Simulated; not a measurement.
# Pb2Al4F8, a composed functional: a self-consistent calculation at fixed positions

Program: an electronic-structure code (development build), plane waves with its own PAW datasets. The cell is a known structure type with other elements put in, at an estimated volume. It was generated, and needn't be a real material.

## Input

Lengths are in Å, energies in eV and positions fractional. Keys for the starting density, mixing and convergence are left out.

```yaml
crystal:
  lattice:
    - [-8.755813, 0.0, 0.0]
    - [0.0, 0.0, 5.248519]
    - [0.0, 4.779568, 2.624259]
  atoms:
    - { symbol: Pb, position: [0.75, 0.9704, 0.0598] }
    - { symbol: Pb, position: [0.25, 0.0302, 0.9402] }
    - { symbol: Al, position: [0.9459, 0.361, 0.3434] }
    - { symbol: Al, position: [0.0541, 0.7044, 0.6566] }
    - { symbol: Al, position: [0.5541, 0.361, 0.3434] }
    - { symbol: Al, position: [0.4459, 0.7044, 0.6566] }
    - { symbol: F, position: [0.9436, 0.9969, 0.3816] }
    - { symbol: F, position: [0.0564, 0.3785, 0.6184] }
    - { symbol: F, position: [0.5564, 0.9969, 0.3816] }
    - { symbol: F, position: [0.4436, 0.3785, 0.6184] }
    - { symbol: F, position: [0.0, 0.6412, 0.0] }
    - { symbol: F, position: [0.5, 0.6412, 0.0] }
    - { symbol: F, position: [0.75, 0.4678, 0.3698] }
    - { symbol: F, position: [0.25, 0.8376, 0.6302] }
kpoints:
  mp_grid: { grid: [2, 4, 4], shift: [0.5, 0.0, 0.5] }
magnetization:
  spin_polarized: false
scf:
  occupations: { method: gaussian, width: 0.0827 }
  lower_state_search: "off"
hamiltonian:
  pseudopotentials: { kind: paw }
  xc:
    exchange: { pbe: { weight: 1.0, kappa: 0.558, mu: 0.2107 } }
    correlation: pbesol
basis:
  ecutwfc: 420
```

## Result

- Free energy: -32397.7724 eV per cell, -2314.1266 eV per atom (its zero depends on the PAW datasets)
- Energy extrapolated to zero smearing: -32397.7656 eV per cell
- Valence electrons: 96
- k-points at the start of the run: 6
- Spin: not polarised

Electrons near each atom are the smooth valence density's integral over a sphere (radii in Å: Pb 1.40, Al 1.40, F 0.96). The spheres may overlap, only waves up to 11 Å⁻¹ are summed, and the values aren't ionic charges.

| Atom | Electrons |
|---|---|
| Pb 1 | 12.03 |
| Pb 2 | 12.03 |
| Al 3 | 3.49 |
| Al 4 | 3.49 |
| Al 5 | 3.49 |
| Al 6 | 3.49 |
| F 7 | 6.79 |
| F 8 | 6.79 |
| F 9 | 6.79 |
| F 10 | 6.79 |
| F 11 | 6.80 |
| F 12 | 6.80 |
| F 13 | 6.81 |
| F 14 | 6.81 |

Long-wave Fourier components of the smooth valence density, as its integral over the cell times exp(-iG·r), in electrons:

| h k l | d, Å | Re | Im |
|---|---|---|---|
| 0 0 1 | 4.780 | 2.32 | 0.00 |
| 0 1 0 | 4.601 | 10.7 | 5.78 |
| 0 1 1 | 4.601 | 10.7 | 5.78 |
| 2 0 0 | 4.378 | 2.07 | 0.00 |
| 1 0 1 | 4.195 | 22.9 | 0.00 |
| 1 0 -1 | 4.195 | -22.9 | 0.00 |
| 1 1 0 | 4.073 | 1.00 | -2.07 |
| 1 1 1 | 4.073 | -1.00 | 2.07 |
| 1 -1 0 | 4.073 | -1.00 | -2.07 |
| 1 -1 -1 | 4.073 | 1.00 | 2.07 |
| 2 0 1 | 3.228 | -9.59 | 0.00 |
| 2 0 -1 | 3.228 | -9.59 | 0.00 |
| 2 1 0 | 3.171 | -18.3 | -0.45 |
| 2 -1 0 | 3.171 | -18.3 | 0.45 |

This state isn't known to be the ground state.
